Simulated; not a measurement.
# Co2P2S2, ωPBEh: a self-consistent calculation at fixed positions

Program: an electronic-structure code (development build), plane waves with its own PAW datasets. The cell is a known structure type with other elements put in, then strained and with its atoms displaced. It was generated, and needn't be a real material.

## Input

Lengths are in Å, energies in eV and positions fractional. Keys for the starting density, mixing and convergence are left out.

```yaml
crystal:
  lattice:
    - [4.445855, -0.000921, -0.000248]
    - [-0.001106, 5.339025, 0.000509]
    - [-0.000183, 0.000314, 3.290537]
  atoms:
    - { symbol: Co, position: [0.297097, 0.995228, 0.004461], spin: 3.0 }
    - { symbol: Co, position: [0.722771, 0.48606, 0.525082], spin: 3.0 }
    - { symbol: P, position: [0.052234, 0.365618, 0.04351] }
    - { symbol: P, position: [0.937996, 0.871417, 0.463343] }
    - { symbol: S, position: [0.44227, 0.638527, 0.974871] }
    - { symbol: S, position: [0.544765, 0.131768, 0.506552] }
kpoints:
  mp_grid: { grid: [2, 2, 3], shift: [0, 0, 0] }
magnetization:
  spin_polarized: true
scf:
  occupations: { method: fermi_dirac, width: 0.0165 }
hamiltonian:
  pseudopotentials: { kind: paw }
  xc: wpbeh
basis:
  ecutwfc: 420
```

## Result

The hybrid ran on the mesh above. Its free energy and density were then corrected to a 4×4×6 mesh, by adding the change that a PBE run showed between the two meshes.

- Free energy: -13571.1631 eV per cell, -2261.8605 eV per atom (its zero depends on the PAW datasets)
- Valence electrons: 56
- k-points at the start of the run: 8
- Spin: collinear, with every site's spin moment under 0.01 μB

Electrons near each atom are the smooth valence density's integral over a sphere (radii in Å: Co 1.39, P 1.39, S 1.32). The spheres may overlap, only waves up to 11 Å⁻¹ are summed, and the values aren't ionic charges.

| Atom | Electrons |
|---|---|
| Co 1 | 17.95 |
| Co 2 | 17.77 |
| P 3 | 4.72 |
| P 4 | 4.67 |
| S 5 | 5.86 |
| S 6 | 5.96 |

Long-wave Fourier components of the smooth valence density, as its integral over the cell times exp(-iG·r), in electrons:

| h k l | d, Å | Re | Im |
|---|---|---|---|
| 0 1 0 | 5.339 | 0.28 | -0.84 |
| 1 0 0 | 4.446 | -8.64 | 0.29 |
| 1 -1 0 | 3.417 | -3.66 | -23.7 |
| 1 1 0 | 3.416 | 0.13 | -23.8 |
| 0 0 1 | 3.291 | 0.12 | 1.31 |
| 0 1 1 | 2.801 | 19.2 | 0.33 |
| 0 1 -1 | 2.801 | 19.4 | 5.10 |
| 0 2 0 | 2.670 | 22.8 | 1.28 |
| 1 0 -1 | 2.645 | 0.68 | -23.8 |
| 1 0 1 | 2.645 | -3.46 | -26.0 |
| 1 -1 -1 | 2.370 | -4.98 | 3.49 |
| 1 -1 1 | 2.370 | -2.27 | 3.84 |
| 1 1 1 | 2.370 | -3.16 | -2.52 |
| 1 1 -1 | 2.370 | -6.10 | -4.21 |

This state isn't known to be the ground state. A hybrid can settle in a wrong state on a partly filled d or f shell, so these values are doubtful.
